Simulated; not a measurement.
# Be2K2F8Pb, a composed functional: a self-consistent calculation at fixed positions

Program: an electronic-structure code (development build), plane waves with its own PAW datasets. The cell is a known structure type with other elements put in, at an estimated volume, with no exact symmetry. It was generated, and needn't be a real material.

## Input

Lengths are in Å, energies in eV and positions fractional. Keys for the starting density, mixing and convergence are left out.

```yaml
crystal:
  lattice:
    - [5.46289708, -0.00406029, -0.01303786]
    - [-2.734965, 4.69989198, 0.00847252]
    - [-2.74895331, 1.5708066, 6.72583164]
  atoms:
    - { symbol: Be, position: [0.401442, 0.581099, 0.21937] }
    - { symbol: Be, position: [0.596422, 0.390067, 0.779962] }
    - { symbol: K, position: [0.210198, 0.802022, 0.607573] }
    - { symbol: K, position: [0.803262, 0.218462, 0.372097] }
    - { symbol: F, position: [0.334021, 0.666778, 0.994943] }
    - { symbol: F, position: [0.678447, 0.327451, 0.024579] }
    - { symbol: Pb, position: [0.005164, 4.3e-05, 0.010885] }
    - { symbol: F, position: [0.255275, 0.726961, 0.29086] }
    - { symbol: F, position: [0.297258, 0.250262, 0.294378] }
    - { symbol: F, position: [0.732922, 0.733514, 0.281544] }
    - { symbol: F, position: [0.750112, 0.302745, 0.704393] }
    - { symbol: F, position: [0.25659, 0.271358, 0.694047] }
    - { symbol: F, position: [0.719001, 0.726572, 0.713442] }
kpoints:
  mp_grid: { grid: [4, 4, 3], shift: [0.0, 0.0, 0.0] }
magnetization:
  spin_polarized: false
scf:
  occupations: { method: tetrahedron }
  lower_state_search: "off"
hamiltonian:
  pseudopotentials: { kind: paw }
  xc:
    exchange: { pbe: { weight: 1.0, kappa: 0.876, mu: 0.2005 } }
    correlation: { pbe: { weight: 1.0, beta: 0.0889 } }
basis:
  ecutwfc: 420
```

## Result

- Free energy: -21569.6221 eV per cell, -1659.2017 eV per atom (its zero depends on the PAW datasets)
- Valence electrons: 92
- k-points at the start of the run: 26
- Spin: not polarised

Electrons near each atom are the smooth valence density's integral over a sphere (radii in Å: Be 1.31, K 1.40, F 0.96, Pb 1.40). The spheres may overlap, only waves up to 11 Å⁻¹ are summed, and the values aren't ionic charges.

| Atom | Electrons |
|---|---|
| Be 1 | 5.82 |
| Be 2 | 5.74 |
| K 3 | 7.87 |
| K 4 | 7.90 |
| F 5 | 6.77 |
| F 6 | 6.74 |
| Pb 7 | 11.68 |
| F 8 | 6.74 |
| F 9 | 6.78 |
| F 10 | 6.78 |
| F 11 | 6.79 |
| F 12 | 6.76 |
| F 13 | 6.77 |

Long-wave Fourier components of the smooth valence density, as its integral over the cell times exp(-iG·r), in electrons:

| h k l | d, Å | Re | Im |
|---|---|---|---|
| 0 0 1 | 6.719 | 3.70 | -2.54 |
| 1 -1 -1 | 4.606 | 2.36 | 0.48 |
| 1 0 0 | 4.591 | 2.06 | -0.10 |
| 0 1 0 | 4.574 | 0.25 | -0.24 |
| 1 0 -1 | 4.280 | 5.39 | 1.16 |
| 1 -1 0 | 4.271 | 5.20 | -2.06 |
| 0 1 1 | 4.259 | 5.42 | -1.10 |
| 1 -1 -2 | 3.455 | -2.01 | 2.59 |
| 1 0 1 | 3.438 | -2.31 | 1.79 |
| 0 1 -1 | 3.435 | -1.59 | 2.69 |
| 0 0 2 | 3.359 | -10.6 | -3.76 |
| 1 0 -2 | 3.071 | 9.54 | -2.12 |
| 0 1 2 | 3.061 | 9.72 | 0.17 |
| 1 -1 1 | 3.060 | 9.27 | 1.68 |

This state isn't known to be the ground state.
